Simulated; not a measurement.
# EuN, a composed functional: a self-consistent calculation at fixed positions

Program: an electronic-structure code (development build), plane waves with its own PAW datasets. The cell is a slab in vacuum. It was generated, and needn't be a real material.

## Input

Lengths are in Å, energies in eV and positions fractional. Keys for the starting density, mixing and convergence are left out.

```yaml
crystal:
  lattice:
    - [3.544267, 0.0, 0.0]
    - [-1.737763, 3.15447, 0.0]
    - [0.0, 0.0, 18.422391]
  atoms:
    - { symbol: Eu, position: [0.729953, 0.281402, 0.1302] }
    - { symbol: "N", position: [0.445243, 0.587091, 0.027469] }
kpoints:
  mp_grid: { grid: [6, 6, 1], shift: [0.5, 0.0, 0.0] }
magnetization:
  spin_polarized: false
scf:
  occupations: { method: fermi_dirac }
  lower_state_search: "off"
hamiltonian:
  pseudopotentials: { kind: paw }
  xc: { exchange: b88, correlation: vwn5 }
basis:
  ecutwfc: 420
```

## Result

- Free energy: -9250.6782 eV per cell, -4625.3391 eV per atom (its zero depends on the PAW datasets)
- Energy extrapolated to zero smearing: -9250.4748 eV per cell
- Valence electrons: 22
- k-points at the start of the run: 18
- Spin: not polarised

Electrons near each atom are the smooth valence density's integral over a sphere (radii in Å: Eu 1.40, N 1.02). The spheres may overlap, only waves up to 11 Å⁻¹ are summed, and the values aren't ionic charges.

| Atom | Electrons |
|---|---|
| Eu 1 | 14.74 |
| N 2 | 4.27 |

Long-wave Fourier components of the smooth valence density, as its integral over the cell times exp(-iG·r), in electrons:

| h k l | d, Å | Re | Im |
|---|---|---|---|
| 0 0 1 | 18.422 | 16.3 | -12.9 |
| 0 0 2 | 9.211 | 3.65 | -17.2 |
| 0 0 3 | 6.141 | -7.02 | -11.4 |
| 0 0 4 | 4.606 | -9.49 | -1.02 |
| 0 0 5 | 3.684 | -4.16 | 6.37 |
| 0 1 0 | 3.155 | -4.95 | -8.03 |
| 0 1 1 | 3.109 | -11.0 | -2.94 |
| 0 1 -1 | 3.109 | 2.55 | -6.84 |
| 1 0 0 | 3.104 | -4.49 | 8.67 |
| 1 -1 0 | 3.076 | -7.16 | -0.46 |
| 0 0 6 | 3.070 | 3.66 | 6.87 |
| 1 0 1 | 3.061 | 2.89 | 6.99 |
| 1 0 -1 | 3.061 | -10.9 | 4.04 |
| 1 -1 1 | 3.034 | -5.98 | 6.80 |

This state isn't known to be the ground state.
